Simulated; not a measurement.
# CmO2, a composed functional +U: a self-consistent calculation at fixed positions

Program: an electronic-structure code (development build), plane waves with its own PAW datasets. The cell is strained, with displaced atoms. It was generated, and needn't be a real material.

## Input

Lengths are in Å, energies in eV and positions fractional. Keys for the starting density, mixing and convergence are left out.

```yaml
crystal:
  lattice:
    - [-0.022679, 2.793991, 2.841756]
    - [2.64975, 0.017003, 2.802073]
    - [2.697751, 2.802311, -0.030999]
  atoms:
    - { symbol: Cm, position: [0.018006, 0.006719, 0.998173] }
    - { symbol: O, position: [0.234255, 0.228852, 0.308851] }
    - { symbol: O, position: [0.773274, 0.743227, 0.741496] }
kpoints:
  mp_grid: { grid: [6, 6, 6], shift: [0.5, 0.0, 0.0] }
magnetization:
  spin_polarized: true
scf:
  occupations: { method: cold, width: 0.1541 }
hamiltonian:
  pseudopotentials: { kind: paw }
  xc: { exchange: r2scan, correlation: pbesol }
  hubbard:
    projectors: all-electron-ortho-atomic
    sites: [{ species: Cm, l: f, u_eff: 6.55 }]
basis:
  ecutwfc: 500
```

## Result

- Free energy: -17358.3722 eV per cell, -5786.1241 eV per atom (its zero depends on the PAW datasets)
- Energy extrapolated to zero smearing: -17358.3740 eV per cell
- Valence electrons: 30
- k-points at the start of the run: 108
- Spin: collinear
- Total spin moment of the cell: about 6.0 μB

Electrons near each atom are the smooth valence density's integral over a sphere (radii in Å: Cm 1.40, O 0.95). The spheres may overlap, only waves up to 11 Å⁻¹ are summed, and the values aren't ionic charges. The spin moments are the program's own, from other spheres that don't overlap.

| Atom | Electrons | Spin moment, μB |
|---|---|---|
| Cm 1 | 15.36 | 6.25 |
| O 2 | 5.67 | -0.46 |
| O 3 | 5.66 | -0.47 |

Eigenvalues of the Hubbard occupation matrices (spin up; spin down):

- Cm 1 5f: 0.93 0.98 0.99 0.99 1.00 1.00 1.00; 0.01 0.01 0.01 0.01 0.01 0.01 0.04

Long-wave Fourier components of the smooth valence density, as the integral over the cell of the density times exp(-iG·r), in electrons:

| h k l | d, Å | Re | Im |
|---|---|---|---|
| 0 0 1 | 3.231 | 8.31 | 0.42 |
| 1 0 0 | 3.217 | 11.4 | -1.18 |
| 1 1 1 | 3.182 | 10.5 | -1.49 |
| 0 1 0 | 3.156 | 10.5 | -0.38 |
| 1 1 0 | 2.837 | 0.33 | -1.94 |
| 1 0 1 | 2.789 | 0.36 | 0.65 |
| 0 1 1 | 2.684 | 0.19 | 0.33 |
| 2 1 1 | 1.992 | 11.2 | -2.08 |
| 0 1 -1 | 1.986 | 11.0 | 1.13 |
| 1 0 -1 | 1.975 | 10.9 | 0.10 |
| 1 1 2 | 1.943 | 10.6 | -2.10 |
| 1 -1 0 | 1.925 | 10.8 | -1.00 |
| 1 2 1 | 1.925 | 10.7 | -0.97 |
| 1 1 -1 | 1.712 | 5.55 | -0.24 |

This state isn't known to be the ground state. An open f shell has many self-consistent states, and a run often ends in a higher one.
